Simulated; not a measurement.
# GeOs, r2SCAN: a self-consistent calculation at fixed positions

Program: an electronic-structure code (development build), plane waves with its own PAW datasets. The cell is a known structure type with other elements put in, then strained and with its atoms displaced. It was generated, and needn't be a real material.

## Input

Lengths are in Å, energies in eV and positions fractional. Keys for the starting density, mixing and convergence are left out.

```yaml
crystal:
  lattice:
    - [-0.014732, 2.601573, 2.569068]
    - [2.398616, -0.007997, 2.562333]
    - [2.438234, 2.634456, -0.047615]
  atoms:
    - { symbol: Ge, position: [0.009214, 0.039977, 0.027605] }
    - { symbol: Os, position: [0.502346, 0.508146, 0.553642] }
kpoints:
  mp_grid: { grid: [6, 6, 6], shift: [0.5, 0.5, 0.0] }
magnetization:
  spin_polarized: false
scf:
  occupations: { method: fermi_dirac }
  lower_state_search: "off"
hamiltonian:
  pseudopotentials: { kind: paw }
  xc: r2scan
basis:
  ecutwfc: 500
```

## Result

- Free energy: -15698.6360 eV per cell, -7849.3180 eV per atom (its zero depends on the PAW datasets)
- Energy extrapolated to zero smearing: -15698.6088 eV per cell
- Valence electrons: 30
- k-points at the start of the run: 108
- Spin: not polarised

Electrons near each atom are the smooth valence density's integral over a sphere (radii in Å: Ge 1.40, Os 1.40). The spheres may overlap, only waves up to 11 Å⁻¹ are summed, and the values aren't ionic charges.

| Atom | Electrons |
|---|---|
| Ge 1 | 13.43 |
| Os 2 | 14.95 |

Long-wave Fourier components of the smooth valence density, as its integral over the cell times exp(-iG·r), in electrons:

| h k l | d, Å | Re | Im |
|---|---|---|---|
| 0 0 1 | 2.981 | 0.93 | 1.37 |
| 1 0 0 | 2.932 | 0.59 | -0.43 |
| 0 1 0 | 2.917 | 0.33 | -1.95 |
| 1 1 1 | 2.908 | 0.26 | -0.95 |
| 1 0 1 | 2.622 | 16.0 | -4.73 |
| 1 1 0 | 2.589 | 16.0 | -3.17 |
| 0 1 1 | 2.425 | 14.1 | -6.11 |
| 0 1 -1 | 1.857 | 11.1 | 0.71 |
| 2 1 1 | 1.828 | 9.74 | -5.23 |
| 1 0 -1 | 1.789 | 10.4 | 2.05 |
| 1 1 2 | 1.789 | 8.27 | -6.80 |
| 1 -1 0 | 1.772 | 10.5 | 1.41 |
| 1 2 1 | 1.751 | 8.34 | -6.07 |
| 1 0 2 | 1.582 | 3.14 | -0.43 |

This state isn't known to be the ground state.
